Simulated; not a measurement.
# MnFeZnNi, PBE: a self-consistent calculation at fixed positions

Program: an electronic-structure code (development build), plane waves with its own PAW datasets. The cell is a known structure type with other elements put in, at an estimated volume, with no exact symmetry. It was generated, and needn't be a real material.

## Input

Lengths are in Å, energies in eV and positions fractional. Keys for the starting density, mixing and convergence are left out.

```yaml
crystal:
  lattice:
    - [0.11215015, 2.83281439, 2.83362406]
    - [2.9591085, -0.10986422, 2.79745619]
    - [3.01530775, 2.88197248, -0.05447917]
  atoms:
    - { symbol: Mn, position: [0.999597026, 0.99574873, 0.999081665], spin: 4.37, spin_axis: [0.59452, 0.53207, -0.60286] }
    - { symbol: Fe, position: [0.240091414, 0.223788629, 0.260195474], spin: 3.89, spin_axis: [-0.78405, -0.54162, -0.30315] }
    - { symbol: Zn, position: [0.504236793, 0.508672357, 0.486617836] }
    - { symbol: Ni, position: [0.740512189, 0.760714655, 0.729939749], spin: 1.94, spin_axis: [0.30174, 0.08707, 0.9494] }
kpoints:
  mp_grid: { grid: [6, 5, 5], shift: [0.0, 0.5, 0.0] }
magnetization:
  noncollinear: true
  spin_orbit: false
scf:
  occupations: { method: fermi_dirac }
hamiltonian:
  pseudopotentials: { kind: paw }
  xc: pbe
basis:
  ecutwfc: 420
```

## Result

The moments were held by a constraint that the input above leaves out: spin_locking {"lock_directions": true}.

- Free energy: -17537.8920 eV per cell, -4384.4730 eV per atom (its zero depends on the PAW datasets)
- Energy extrapolated to zero smearing: -17537.8262 eV per cell
- Valence electrons: 61
- k-points at the start of the run: 150
- Spin: spinor wavefunctions
- Total spin moment of the cell: about (0.3, 0.6, -2.3) μB

Electrons near each atom are the smooth valence density's integral over a sphere (radii in Å: Mn 1.40, Fe 1.40, Zn 1.40, Ni 1.38). The spheres may overlap, only waves up to 11 Å⁻¹ are summed, and the values aren't ionic charges. The spin moments are the program's own, under a smooth weight round each atom that overlaps its neighbours', so an atom can show some of a neighbour's spin and they needn't add up to the total.

| Atom | Electrons | Spin moment (x, y, z), μB |
|---|---|---|
| Mn 1 | 14.63 | 1.63, 1.46, -1.66 |
| Fe 2 | 15.83 | -1.42, -0.98, -0.58 |
| Zn 3 | 11.77 | -0.01, -0.01, 0.01 |
| Ni 4 | 17.86 | 0.03, 0.03, -0.02 |

Long-wave Fourier components of the smooth valence density, as its integral over the cell times exp(-iG·r), in electrons:

| h k l | d, Å | Re | Im |
|---|---|---|---|
| 0 0 1 | 3.404 | -0.45 | 1.40 |
| 0 1 0 | 3.351 | 5.09 | 3.10 |
| 1 1 1 | 3.322 | 1.81 | -1.89 |
| 1 0 0 | 3.294 | 1.99 | 2.45 |
| 0 1 1 | 2.931 | -6.11 | -1.35 |
| 1 0 1 | 2.912 | -5.95 | -1.90 |
| 1 1 0 | 2.843 | -5.85 | -2.78 |
| 1 1 2 | 2.085 | 33.4 | 4.36 |
| 0 1 -1 | 2.066 | 33.1 | -0.84 |
| 1 -1 0 | 2.047 | 33.1 | 0.47 |
| 1 0 -1 | 2.046 | 33.1 | -0.37 |
| 1 2 1 | 2.036 | 32.6 | 3.42 |
| 2 1 1 | 2.003 | 32.3 | 3.85 |
| 1 0 2 | 1.778 | 4.26 | -2.28 |
